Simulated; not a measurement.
# NW, a composed functional: a self-consistent calculation at fixed positions

Program: an electronic-structure code (development build), plane waves with its own PAW datasets. The cell matches entry 1538664 of the Crystallography Open Database, at 0.986 times its volume per atom.

## Input

Lengths are in Å, energies in eV and positions fractional. Keys for the starting density, mixing and convergence are left out.

```yaml
crystal:
  lattice:
    - [0.0, 2.0551634, 2.0551634]
    - [2.0551634, 0.0, 2.0551634]
    - [2.0551634, 2.0551634, 0.0]
  atoms:
    - { symbol: "N", position: [0.5, 0.5, 0.5] }
    - { symbol: W, position: [0.0, 0.0, 0.0] }
kpoints:
  mp_grid: { grid: [7, 7, 7], shift: [0.0, 0.0, 0.0] }
magnetization:
  spin_polarized: false
scf:
  occupations: { method: fermi_dirac }
  lower_state_search: "off"
hamiltonian:
  pseudopotentials: { kind: paw }
  xc: { exchange: r2scan, correlation: pbesol }
basis:
  ecutwfc: 500
```

## Result

- Free energy: -10794.6086 eV per cell, -5397.3043 eV per atom (its zero depends on the PAW datasets)
- Energy extrapolated to zero smearing: -10794.5955 eV per cell
- Valence electrons: 19
- k-points at the start of the run: 20
- Spin: not polarised

Electrons near each atom are the smooth valence density's integral over a sphere (radii in Å: N 1.02, W 1.40). The spheres may overlap, only waves up to 11 Å⁻¹ are summed, and the values aren't ionic charges.

| Atom | Electrons |
|---|---|
| N 1 | 5.55 |
| W 2 | 13.61 |

Long-wave Fourier components of the smooth valence density, as its integral over the cell times exp(-iG·r), in electrons:

| h k l | d, Å | Re | Im |
|---|---|---|---|
| 0 0 1 | 2.373 | 2.67 | 0.00 |
| 0 1 0 | 2.373 | 2.67 | 0.00 |
| 1 0 0 | 2.373 | 2.67 | 0.00 |
| 1 1 1 | 2.373 | 2.67 | 0.00 |
| 0 1 1 | 2.055 | 6.42 | 0.00 |
| 1 0 1 | 2.055 | 6.42 | 0.00 |
| 1 1 0 | 2.055 | 6.42 | 0.00 |
| 0 1 -1 | 1.453 | 2.61 | 0.00 |
| 1 0 -1 | 1.453 | 2.61 | 0.00 |
| 1 1 2 | 1.453 | 2.61 | 0.00 |
| 1 2 1 | 1.453 | 2.61 | 0.00 |
| 1 -1 0 | 1.453 | 2.61 | 0.00 |
| 2 1 1 | 1.453 | 2.61 | 0.00 |
| 0 1 2 | 1.239 | 0.19 | 0.00 |

This state isn't known to be the ground state.
